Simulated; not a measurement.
# C2Cs2Ag, r2SCAN: a self-consistent calculation at fixed positions

Program: an electronic-structure code (development build), plane waves with its own PAW datasets. The cell is a known structure type with other elements put in, at an estimated volume. It was generated, and needn't be a real material.

## Input

Lengths are in Å, energies in eV and positions fractional. Keys for the starting density, mixing and convergence are left out.

```yaml
crystal:
  lattice:
    - [5.709089, 0.0, 0.0]
    - [-2.854544, 4.944216, 0.0]
    - [0.0, 0.0, 5.302767]
  atoms:
    - { symbol: C, position: [0.0, 0.0, 0.3795] }
    - { symbol: C, position: [0.0, 0.0, 0.6205] }
    - { symbol: Cs, position: [0.3333, 0.6667, 0.2683] }
    - { symbol: Cs, position: [0.6667, 0.3333, 0.7317] }
    - { symbol: Ag, position: [0.0, 0.0, 0.0] }
kpoints:
  mp_grid: { grid: [4, 4, 4], shift: [0.0, 0.0, 0.5] }
magnetization:
  spin_polarized: false
scf:
  occupations: { method: fermi_dirac }
  lower_state_search: "off"
hamiltonian:
  pseudopotentials: { kind: paw }
  xc: r2scan
basis:
  ecutwfc: 500
```

## Result

- Free energy: -19477.5524 eV per cell, -3895.5105 eV per atom (its zero depends on the PAW datasets)
- Energy extrapolated to zero smearing: -19477.4981 eV per cell
- Valence electrons: 45
- k-points at the start of the run: 20
- Spin: not polarised

Electrons near each atom are the smooth valence density's integral over a sphere (radii in Å: C 1.06, Cs 1.40, Ag 1.40). The spheres may overlap, only waves up to 11 Å⁻¹ are summed, and the values aren't ionic charges.

| Atom | Electrons |
|---|---|
| C 1 | 4.22 |
| C 2 | 4.22 |
| Cs 3 | 6.70 |
| Cs 4 | 6.70 |
| Ag 5 | 18.41 |

Long-wave Fourier components of the smooth valence density, as its integral over the cell times exp(-iG·r), in electrons:

| h k l | d, Å | Re | Im |
|---|---|---|---|
| 0 0 1 | 5.303 | 10.1 | 0.00 |
| 0 1 0 | 4.944 | 17.3 | 0.00 |
| 1 0 0 | 4.944 | 17.3 | 0.00 |
| 1 -1 0 | 4.944 | 17.3 | 0.00 |
| 0 1 1 | 3.616 | 17.7 | 0.00 |
| 0 1 -1 | 3.616 | 3.49 | 0.00 |
| 1 0 1 | 3.616 | 3.49 | 0.00 |
| 1 0 -1 | 3.616 | 17.7 | 0.00 |
| 1 -1 1 | 3.616 | 17.7 | 0.00 |
| 1 -1 -1 | 3.616 | 3.50 | 0.00 |
| 1 1 0 | 2.854 | 21.7 | 0.00 |
| 1 -2 0 | 2.854 | 21.7 | 0.00 |
| 2 -1 0 | 2.854 | 21.7 | 0.00 |
| 0 0 2 | 2.651 | 7.31 | 0.00 |

This state isn't known to be the ground state.
